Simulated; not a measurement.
# SeU, PBE: a self-consistent calculation at fixed positions

Program: an electronic-structure code (development build), plane waves with its own PAW datasets. The cell is a known structure type with other elements put in, at an estimated volume. It was generated, and needn't be a real material.

## Input

Lengths are in Å, energies in eV and positions fractional. Keys for the starting density, mixing and convergence are left out.

```yaml
crystal:
  lattice:
    - [0.0, 2.981294, 2.981294]
    - [2.981294, 0.0, 2.981294]
    - [2.981294, 2.981294, 0.0]
  atoms:
    - { symbol: Se, position: [0.0, 0.0, 0.0] }
    - { symbol: U, position: [0.5, 0.5, 0.5] }
kpoints:
  mp_grid: { grid: [5, 5, 5], shift: [0.0, 0.0, 0.0] }
magnetization:
  spin_polarized: false
scf:
  occupations: { method: fermi_dirac }
  lower_state_search: "off"
hamiltonian:
  pseudopotentials: { kind: paw }
  xc: pbe
basis:
  ecutwfc: 420
```

## Result

- Free energy: -19561.1160 eV per cell, -9780.5580 eV per atom (its zero depends on the PAW datasets)
- Energy extrapolated to zero smearing: -19560.9396 eV per cell
- Valence electrons: 30
- k-points at the start of the run: 10
- Spin: not polarised

Electrons near each atom are the smooth valence density's integral over a sphere (radii in Å: Se 1.40, U 1.40). The spheres may overlap, only waves up to 11 Å⁻¹ are summed, and the values aren't ionic charges.

| Atom | Electrons |
|---|---|
| Se 1 | 15.23 |
| U 2 | 10.83 |

Long-wave Fourier components of the smooth valence density, as the integral over the cell of the density times exp(-iG·r), in electrons:

| h k l | d, Å | Re | Im |
|---|---|---|---|
| 0 0 1 | 3.442 | 5.11 | 0.00 |
| 0 1 0 | 3.442 | 5.11 | 0.00 |
| 1 0 0 | 3.442 | 5.11 | 0.00 |
| 1 1 1 | 3.442 | 5.11 | 0.00 |
| 0 1 1 | 2.981 | 16.2 | 0.00 |
| 1 0 1 | 2.981 | 16.2 | 0.00 |
| 1 1 0 | 2.981 | 16.2 | 0.00 |
| 0 1 -1 | 2.108 | 10.7 | 0.00 |
| 1 0 -1 | 2.108 | 10.7 | 0.00 |
| 1 1 2 | 2.108 | 10.7 | 0.00 |
| 1 2 1 | 2.108 | 10.7 | 0.00 |
| 1 -1 0 | 2.108 | 10.7 | 0.00 |
| 2 1 1 | 2.108 | 10.7 | 0.00 |
| 0 1 2 | 1.798 | 5.52 | 0.00 |

This state isn't known to be the ground state.
